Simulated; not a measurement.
# As2CaZn2, a composed functional: a self-consistent calculation at fixed positions

Program: an electronic-structure code (development build), plane waves with its own PAW datasets. The cell is strained, with displaced atoms. It was generated, and needn't be a real material.

## Input

Lengths are in Å, energies in eV and positions fractional. Keys for the starting density, mixing and convergence are left out.

```yaml
crystal:
  lattice:
    - [4.143542, -0.014541, 0.028938]
    - [-2.084364, 3.607232, -0.095353]
    - [0.04874, -0.157307, 7.037821]
  atoms:
    - { symbol: As, position: [0.231436, 0.59459, 0.25073] }
    - { symbol: As, position: [0.613545, 0.338971, 0.751311] }
    - { symbol: Ca, position: [0.025314, 0.942853, 0.992066] }
    - { symbol: Zn, position: [0.329049, 0.653429, 0.643197] }
    - { symbol: Zn, position: [0.668308, 0.415164, 0.340577] }
kpoints:
  mp_grid: { grid: [5, 5, 3], shift: [0.5, 0.5, 0.0] }
magnetization:
  spin_polarized: false
scf:
  occupations: { method: fermi_dirac }
  lower_state_search: "off"
hamiltonian:
  pseudopotentials: { kind: paw }
  xc: { exchange: rpbe, correlation: pbe }
basis:
  ecutwfc: 420
```

## Result

- Free energy: -18196.0111 eV per cell, -3639.2022 eV per atom (its zero depends on the PAW datasets)
- Energy extrapolated to zero smearing: -18196.0109 eV per cell
- Valence electrons: 64
- k-points at the start of the run: 38
- Spin: not polarised

Electrons near each atom are the smooth valence density's integral over a sphere (radii in Å: As 1.40, Ca 1.40, Zn 1.40). The spheres may overlap, only waves up to 11 Å⁻¹ are summed, and the values aren't ionic charges.

| Atom | Electrons |
|---|---|
| As 1 | 14.39 |
| As 2 | 14.29 |
| Ca 3 | 8.56 |
| Zn 4 | 11.29 |
| Zn 5 | 11.45 |

Long-wave Fourier components of the smooth valence density, as its integral over the cell times exp(-iG·r), in electrons:

| h k l | d, Å | Re | Im |
|---|---|---|---|
| 0 0 1 | 7.032 | -4.11 | -0.21 |
| 1 -1 0 | 3.601 | -7.84 | -6.81 |
| 0 1 0 | 3.597 | -22.5 | 1.88 |
| 1 0 0 | 3.580 | -9.71 | -4.98 |
| 0 0 2 | 3.516 | -21.9 | 0.30 |
| 0 1 -1 | 3.262 | 7.24 | -5.96 |
| 1 -1 1 | 3.250 | 13.0 | -0.62 |
| 1 0 -1 | 3.204 | 15.6 | 8.41 |
| 1 0 1 | 3.177 | 5.61 | -8.73 |
| 1 -1 -1 | 3.161 | 2.47 | -5.82 |
| 0 1 1 | 3.146 | 17.7 | 5.64 |
| 0 1 -2 | 2.573 | 11.0 | 5.94 |
| 1 -1 2 | 2.560 | 26.3 | 4.92 |
| 1 0 -2 | 2.522 | 25.2 | 0.50 |

This state isn't known to be the ground state.
